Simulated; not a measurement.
# Nb2Sc4, ωPBEh: a self-consistent calculation at fixed positions

Program: an electronic-structure code (development build), plane waves with its own PAW datasets. The cell is a known structure type with other elements put in, at an estimated volume. It was generated, and needn't be a real material.

## Input

Lengths are in Å, energies in eV and positions fractional. Keys for the starting density, mixing and convergence are left out.

```yaml
crystal:
  lattice:
    - [0.0, 4.15084279, 4.15084279]
    - [4.15084279, 0.0, 4.15084279]
    - [4.15084279, 4.15084279, 0.0]
  atoms:
    - { symbol: Nb, position: [0.0, 0.0, 0.0], spin: 1.0 }
    - { symbol: Nb, position: [0.25, 0.25, 0.25], spin: -1.0 }
    - { symbol: Sc, position: [0.625, 0.625, 0.625] }
    - { symbol: Sc, position: [0.125, 0.625, 0.625] }
    - { symbol: Sc, position: [0.625, 0.625, 0.125] }
    - { symbol: Sc, position: [0.625, 0.125, 0.625] }
kpoints:
  mp_grid: { grid: [4, 4, 4], shift: [0, 0, 0] }
magnetization:
  spin_polarized: true
scf:
  occupations: { method: fermi_dirac }
hamiltonian:
  pseudopotentials: { kind: paw }
  xc: wpbeh
basis:
  ecutwfc: 420
```

## Result

- Free energy: -17649.3678 eV per cell, -2941.5613 eV per atom (its zero depends on the PAW datasets)
- Energy extrapolated to zero smearing: -17649.2959 eV per cell
- Valence electrons: 70
- k-points at the start of the run: 8
- Spin: collinear
- Total spin moment of the cell: about 0.0 μB

Electrons near each atom are the smooth valence density's integral over a sphere (radii in Å: Nb 1.40, Sc 1.40). The spheres may overlap, only waves up to 11 Å⁻¹ are summed, and the values aren't ionic charges. The spin moments are the program's own, from other spheres that don't overlap.

| Atom | Electrons | Spin moment, μB |
|---|---|---|
| Nb 1 | 10.87 | 2.13 |
| Nb 2 | 10.87 | -2.13 |
| Sc 3 | 9.55 | 0.00 |
| Sc 4 | 9.55 | 0.00 |
| Sc 5 | 9.55 | 0.00 |
| Sc 6 | 9.55 | 0.00 |

Long-wave Fourier components of the smooth valence density, as its integral over the cell times exp(-iG·r), in electrons:

| h k l | d, Å | Re | Im |
|---|---|---|---|
| 0 0 1 | 4.793 | -2.22 | 2.22 |
| 0 1 0 | 4.793 | -2.22 | 2.22 |
| 1 0 0 | 4.793 | -2.22 | 2.22 |
| 1 1 1 | 4.793 | -2.22 | -2.22 |
| 0 1 -1 | 2.935 | 13.2 | 0.00 |
| 1 0 -1 | 2.935 | 13.2 | 0.00 |
| 1 1 2 | 2.935 | 13.2 | 0.00 |
| 1 2 1 | 2.935 | 13.2 | 0.00 |
| 1 -1 0 | 2.935 | 13.2 | 0.00 |
| 2 1 1 | 2.935 | 13.2 | 0.00 |
| 0 1 2 | 2.503 | 12.6 | 12.6 |
| 0 2 1 | 2.503 | 12.6 | 12.6 |
| 1 0 2 | 2.503 | 12.6 | 12.6 |
| 1 1 -1 | 2.503 | 12.6 | -12.6 |

This state isn't known to be the ground state.
